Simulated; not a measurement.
# Si2Tm2Cu2, PBE: a self-consistent calculation at fixed positions

Program: an electronic-structure code (development build), plane waves with its own PAW datasets. The cell is strained, with displaced atoms. It was generated, and needn't be a real material.

## Input

Lengths are in Å, energies in eV and positions fractional. Keys for the starting density, mixing and convergence are left out.

```yaml
crystal:
  lattice:
    - [4.104401, -0.010012, -0.041539]
    - [-2.060872, 3.521704, 0.076986]
    - [-0.072064, 0.112617, 7.199065]
  atoms:
    - { symbol: Si, position: [0.33822, 0.652547, 0.764332] }
    - { symbol: Si, position: [0.66214, 0.337277, 0.24681] }
    - { symbol: Tm, position: [0.058928, 0.023827, 0.017075], spin: 2.0 }
    - { symbol: Tm, position: [0.991198, 0.96369, 0.52062], spin: 2.0 }
    - { symbol: Cu, position: [0.295209, 0.638834, 0.217345], spin: 1.0 }
    - { symbol: Cu, position: [0.705746, 0.363613, 0.754356], spin: 1.0 }
kpoints:
  mp_grid: { grid: [5, 5, 3], shift: [0.0, 0.0, 0.0] }
magnetization:
  spin_polarized: true
scf:
  occupations: { method: fermi_dirac }
hamiltonian:
  pseudopotentials: { kind: paw }
  xc: pbe
basis:
  ecutwfc: 420
```

## Result

- Free energy: -40347.6621 eV per cell, -6724.6103 eV per atom (its zero depends on the PAW datasets)
- Energy extrapolated to zero smearing: -40347.4310 eV per cell
- Valence electrons: 92
- k-points at the start of the run: 38
- Spin: collinear
- Total spin moment of the cell: about 3.2 μB

Electrons near each atom are the smooth valence density's integral over a sphere (radii in Å: Si 1.40, Tm 1.40, Cu 1.40). The spheres may overlap, only waves up to 11 Å⁻¹ are summed, and the values aren't ionic charges. The spin moments are the program's own, from other spheres that don't overlap.

| Atom | Electrons | Spin moment, μB |
|---|---|---|
| Si 1 | 3.60 | 0.02 |
| Si 2 | 3.60 | 0.02 |
| Tm 3 | 21.04 | 1.50 |
| Tm 4 | 20.91 | 1.48 |
| Cu 5 | 18.95 | 0.02 |
| Cu 6 | 18.92 | 0.03 |

Long-wave Fourier components of the smooth valence density, as its integral over the cell times exp(-iG·r), in electrons:

| h k l | d, Å | Re | Im |
|---|---|---|---|
| 0 0 1 | 7.195 | 4.60 | 0.82 |
| 0 0 2 | 3.598 | 0.24 | -13.3 |
| 1 -1 0 | 3.551 | 15.1 | -6.79 |
| 1 0 0 | 3.537 | 22.8 | -5.27 |
| 0 1 0 | 3.515 | 11.6 | 1.41 |
| 1 -1 -1 | 3.227 | -24.4 | 1.12 |
| 0 1 1 | 3.199 | 17.5 | -4.09 |
| 1 0 -1 | 3.176 | 24.9 | -9.84 |
| 1 0 1 | 3.173 | -29.0 | -8.87 |
| 1 -1 1 | 3.143 | 20.2 | 1.91 |
| 0 1 -1 | 3.120 | -21.5 | -3.79 |
| 1 -1 -2 | 2.570 | 38.2 | -0.40 |
| 0 1 2 | 2.555 | 49.3 | -1.88 |
| 1 0 -2 | 2.524 | 40.5 | -0.14 |

This state isn't known to be the ground state. An open f shell has many self-consistent states, and a run often ends in a higher one.
